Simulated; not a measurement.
# K3Cu6Se6, BLYP: a self-consistent calculation at fixed positions

Program: an electronic-structure code (development build), plane waves with its own PAW datasets. The cell is a slab in vacuum. It was generated, and needn't be a real material.

## Input

Lengths are in Å, energies in eV and positions fractional. Keys for the starting density, mixing and convergence are left out.

```yaml
crystal:
  lattice:
    - [4.066334, 0.0, 0.0]
    - [-1.843079, -9.240608, 0.0]
    - [0.0, 0.0, 24.15393157]
  atoms:
    - { symbol: K, position: [0.390877, 0.848373, 0.36736584] }
    - { symbol: K, position: [0.224167, 0.579346, 0.50505845] }
    - { symbol: K, position: [0.072277, 0.235719, 0.63166734] }
    - { symbol: Cu, position: [0.235564, 0.427551, 0.35190958] }
    - { symbol: Cu, position: [0.049154, 0.126266, 0.46900813] }
    - { symbol: Cu, position: [0.877793, 0.821847, 0.6061781] }
    - { symbol: Cu, position: [0.577584, 0.299353, 0.4274944] }
    - { symbol: Cu, position: [0.515079, 0.056894, 0.54867545] }
    - { symbol: Cu, position: [0.19485, 0.655042, 0.64809042] }
    - { symbol: Se, position: [0.040442, 0.168113, 0.36115087] }
    - { symbol: Se, position: [0.864096, 0.890939, 0.49392549] }
    - { symbol: Se, position: [0.728894, 0.59426, 0.61361801] }
    - { symbol: Se, position: [0.846016, 0.538649, 0.37031463] }
    - { symbol: Se, position: [0.554789, 0.263633, 0.52874084] }
    - { symbol: Se, position: [0.344942, 0.974554, 0.63362833] }
kpoints:
  mp_grid: { grid: [5, 2, 1], shift: [0.5, 0.5, 0.0] }
magnetization:
  spin_polarized: false
scf:
  occupations: { method: cold, width: 0.1425 }
  lower_state_search: "off"
hamiltonian:
  pseudopotentials: { kind: paw }
  xc: blyp
efield:
  axis: 3
  dipole_correction: true
basis:
  ecutwfc: 420
```

## Result

- Free energy: -77320.7046 eV per cell, -5154.7136 eV per atom (its zero depends on the PAW datasets)
- Energy extrapolated to zero smearing: -77320.7025 eV per cell
- Valence electrons: 237
- k-points at the start of the run: 5
- Spin: not polarised

Electrons near each atom are the smooth valence density's integral over a sphere (radii in Å: K 1.40, Cu 1.40, Se 1.40). The spheres may overlap, only waves up to 11 Å⁻¹ are summed, and the values aren't ionic charges.

| Atom | Electrons |
|---|---|
| K 1 | 7.80 |
| K 2 | 7.82 |
| K 3 | 7.86 |
| Cu 4 | 18.70 |
| Cu 5 | 18.46 |
| Cu 6 | 18.87 |
| Cu 7 | 18.30 |
| Cu 8 | 19.09 |
| Cu 9 | 18.76 |
| Se 10 | 14.89 |
| Se 11 | 15.00 |
| Se 12 | 15.58 |
| Se 13 | 15.22 |
| Se 14 | 15.49 |
| Se 15 | 15.17 |

Long-wave Fourier components of the smooth valence density, as its integral over the cell times exp(-iG·r), in electrons:

| h k l | d, Å | Re | Im |
|---|---|---|---|
| 0 0 1 | 24.154 | -187 | 6.39 |
| 0 0 2 | 12.077 | 71.7 | -11.9 |
| 0 1 0 | 9.241 | 9.58 | -15.1 |
| 0 1 1 | 8.631 | -54.6 | 36.9 |
| 0 1 -1 | 8.631 | 21.8 | -1.42 |
| 0 0 3 | 8.051 | 33.7 | 14.3 |
| 0 1 2 | 7.339 | 83.1 | -50.2 |
| 0 1 -2 | 7.339 | -21.7 | 3.28 |
| 0 1 3 | 6.070 | -75.4 | 46.8 |
| 0 1 -3 | 6.070 | -3.03 | 7.90 |
| 0 0 4 | 6.038 | -69.0 | -11.2 |
| 0 1 4 | 5.055 | 37.0 | -28.4 |
| 0 1 -4 | 5.055 | 29.2 | -20.7 |
| 0 0 5 | 4.831 | 30.1 | 2.21 |

This state isn't known to be the ground state.
